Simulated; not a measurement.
# Sr2H2Ge2Ga2, a composed functional: a self-consistent calculation at fixed positions

Program: an electronic-structure code (development build), plane waves with its own PAW datasets. The cell is strained, with displaced atoms. It was generated, and needn't be a real material.

## Input

Lengths are in Å, energies in eV and positions fractional. Keys for the starting density, mixing and convergence are left out.

```yaml
crystal:
  lattice:
    - [4.298993, -0.001814, -5.058414]
    - [-2.145016, 3.728383, 0.005142]
    - [4.290953, 0.00752, 5.051582]
  atoms:
    - { symbol: Sr, position: [0.978648, 0.945563, 0.991637] }
    - { symbol: Sr, position: [0.492736, 0.943446, 0.46714] }
    - { symbol: H, position: [0.393312, 0.373623, 0.316019] }
    - { symbol: H, position: [0.876641, 0.317216, 0.737484] }
    - { symbol: Ge, position: [0.426362, 0.653831, 0.930093] }
    - { symbol: Ge, position: [0.976654, 0.641044, 0.371336] }
    - { symbol: Ga, position: [0.061322, 0.335478, 0.627773] }
    - { symbol: Ga, position: [0.594379, 0.334287, 0.109314] }
kpoints:
  mp_grid: { grid: [3, 5, 3], shift: [0.0, 0.0, 0.5] }
magnetization:
  spin_polarized: false
scf:
  occupations: { method: fermi_dirac }
  lower_state_search: "off"
hamiltonian:
  pseudopotentials: { kind: paw }
  xc: { exchange: { rpbe: 0.58, rpw86: 0.42 }, correlation: pbe }
basis:
  ecutwfc: 420
```

## Result

- Free energy: -23383.6718 eV per cell, -2922.9590 eV per atom (its zero depends on the PAW datasets)
- Energy extrapolated to zero smearing: -23383.6700 eV per cell
- Valence electrons: 76
- k-points at the start of the run: 23
- Spin: not polarised

Electrons near each atom are the smooth valence density's integral over a sphere (radii in Å: Sr 1.40, H 0.66, Ge 1.40, Ga 1.40). The spheres may overlap, only waves up to 11 Å⁻¹ are summed, and the values aren't ionic charges.

| Atom | Electrons |
|---|---|
| Sr 1 | 8.01 |
| Sr 2 | 8.07 |
| H 3 | 0.66 |
| H 4 | 0.75 |
| Ge 5 | 13.04 |
| Ge 6 | 13.01 |
| Ga 7 | 12.31 |
| Ga 8 | 12.13 |

Long-wave Fourier components of the smooth valence density, as its integral over the cell times exp(-iG·r), in electrons:

| h k l | d, Å | Re | Im |
|---|---|---|---|
| 1 0 0 | 5.998 | 2.12 | -0.96 |
| 0 0 1 | 5.995 | 3.28 | -3.97 |
| 1 0 -1 | 5.055 | -27.3 | -0.08 |
| 1 -1 0 | 3.961 | -6.14 | 2.20 |
| 0 1 -1 | 3.955 | -4.44 | 0.67 |
| 0 1 0 | 3.730 | -13.5 | 2.65 |
| 1 0 1 | 3.724 | -9.39 | 5.44 |
| 1 -1 1 | 3.720 | -8.45 | 2.55 |
| 2 0 -1 | 3.071 | -1.12 | 6.01 |
| 1 0 -2 | 3.070 | -11.6 | -1.39 |
| 1 -1 -1 | 3.004 | 36.1 | -4.46 |
| 2 -1 0 | 2.999 | 14.7 | -4.40 |
| 2 0 0 | 2.999 | 34.3 | -1.12 |
| 1 1 -1 | 2.999 | 18.1 | 2.04 |

This state isn't known to be the ground state.
